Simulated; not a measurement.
# CuCo2B2, a composed functional: a self-consistent calculation at fixed positions

Program: an electronic-structure code (development build), plane waves with its own PAW datasets. The cell is a known structure type with other elements put in, at an estimated volume. It was generated, and needn't be a real material.

## Input

Lengths are in Å, energies in eV and positions fractional. Keys for the starting density, mixing and convergence are left out.

```yaml
crystal:
  lattice:
    - [0.0, 0.0, 3.019561]
    - [3.356651, -2.160221, 1.509781]
    - [3.356651, 2.160221, -1.509781]
  atoms:
    - { symbol: Cu, position: [0.0, 0.0, 0.0] }
    - { symbol: Co, position: [0.5, 0.7, 0.7] }
    - { symbol: Co, position: [0.5, 0.3, 0.3] }
    - { symbol: B, position: [0.8, 0.7, 0.3] }
    - { symbol: B, position: [0.2, 0.3, 0.7] }
kpoints:
  mp_grid: { grid: [5, 3, 3], shift: [0, 0, 0] }
magnetization:
  spin_polarized: false
scf:
  occupations: { method: fermi_dirac }
hamiltonian:
  pseudopotentials: { kind: paw }
  xc:
    exchange: pbe
    correlation: pbe
    exx: [{ coeff: 0.392, omega: 0.735 }, { coeff: 0.105 }]
basis:
  ecutwfc: 420
```

## Result

The hybrid ran on the mesh above. Its free energy and density were then corrected to a 7×5×5 mesh, by adding the change that a PBE run showed between the two meshes.

- Free energy: -17180.2610 eV per cell, -3436.0522 eV per atom (its zero depends on the PAW datasets)
- Valence electrons: 59
- k-points at the start of the run: 16
- Spin: not polarised

Electrons near each atom are the smooth valence density's integral over a sphere (radii in Å: Cu 1.40, Co 1.39, B 1.15). The spheres may overlap, only waves up to 11 Å⁻¹ are summed, and the values aren't ionic charges.

| Atom | Electrons |
|---|---|
| Cu 1 | 19.79 |
| Co 2 | 17.20 |
| Co 3 | 17.20 |
| B 4 | 3.17 |
| B 5 | 3.17 |

Long-wave Fourier components of the smooth valence density, as its integral over the cell times exp(-iG·r), in electrons:

| h k l | d, Å | Re | Im |
|---|---|---|---|
| 0 0 1 | 3.633 | 6.11 | 0.00 |
| 0 1 0 | 3.633 | 6.11 | 0.00 |
| 0 1 1 | 3.357 | -3.15 | 0.00 |
| 1 0 -1 | 2.754 | 19.2 | 0.00 |
| 1 1 0 | 2.754 | 19.2 | 0.00 |
| 1 0 0 | 2.475 | -8.79 | 0.00 |
| 1 1 -1 | 2.475 | -8.80 | 0.00 |
| 0 1 -1 | 2.160 | 31.6 | 0.00 |
| 1 0 -2 | 1.992 | 27.1 | 0.00 |
| 1 1 1 | 1.992 | 27.1 | 0.00 |
| 1 2 0 | 1.992 | 27.1 | 0.00 |
| 1 -1 -1 | 1.992 | 27.1 | 0.00 |
| 0 2 1 | 1.987 | 26.5 | 0.00 |
| 0 1 2 | 1.987 | 26.5 | 0.00 |

This state isn't known to be the ground state.
